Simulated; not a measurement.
# TlCe, a composed functional: a self-consistent calculation at fixed positions

Program: an electronic-structure code (development build), plane waves with its own PAW datasets. The system is an isolated atom, molecule or cluster in a periodic box.

## Input

Lengths are in Å, energies in eV and positions fractional. Keys for the starting density, mixing and convergence are left out.

```yaml
crystal:
  lattice:
    - [12.666639, 0.0, 0.0]
    - [0.0, 11.362999, 0.0]
    - [0.0, 0.0, 10.013516]
  atoms:
    - { symbol: Tl, position: [0.656753, 0.190472, 0.910256] }
    - { symbol: Ce, position: [0.836868, 0.96501, 0.873196] }
kpoints:
  mp_grid: { grid: [1, 1, 1], shift: [0.0, 0.0, 0.0] }
magnetization:
  spin_polarized: false
scf:
  occupations: { method: fermi_dirac }
  lower_state_search: "off"
hamiltonian:
  pseudopotentials: { kind: paw }
  xc: { exchange: rpw86, correlation: lda }
basis:
  ecutwfc: 420
```

## Result

- Free energy: -18318.9748 eV per cell, -9159.4874 eV per atom (its zero depends on the PAW datasets)
- Energy extrapolated to zero smearing: -18318.5960 eV per cell
- Valence electrons: 25
- k-points at the start of the run: 1
- Spin: not polarised

Electrons near each atom are the smooth valence density's integral over a sphere (radii in Å: Tl 1.40, Ce 1.40). The spheres may overlap, only waves up to 11 Å⁻¹ are summed, and the values aren't ionic charges.

| Atom | Electrons |
|---|---|
| Tl 1 | 11.16 |
| Ce 2 | 9.22 |

Long-wave Fourier components of the smooth valence density, as its integral over the cell times exp(-iG·r), in electrons:

| h k l | d, Å | Re | Im |
|---|---|---|---|
| 1 0 0 | 12.667 | -1.16 | 19.9 |
| 0 1 0 | 11.363 | 15.2 | -9.16 |
| 0 0 1 | 10.014 | 17.7 | 14.1 |
| 1 1 0 | 8.458 | 10.1 | 19.4 |
| 1 -1 0 | 8.458 | -4.59 | 4.91 |
| 1 0 1 | 7.855 | -13.2 | 14.5 |
| 1 0 -1 | 7.855 | 9.47 | 14.0 |
| 0 1 1 | 7.513 | 14.5 | 1.50 |
| 0 1 -1 | 7.513 | 6.06 | -16.7 |
| 1 1 1 | 6.462 | -3.68 | 19.4 |
| 1 1 -1 | 6.462 | 18.6 | 8.31 |
| 1 -1 1 | 6.462 | -8.27 | 1.47 |
| 1 -1 -1 | 6.462 | -1.20 | 4.00 |
| 2 0 0 | 6.333 | -8.56 | -2.03 |

This state isn't known to be the ground state.
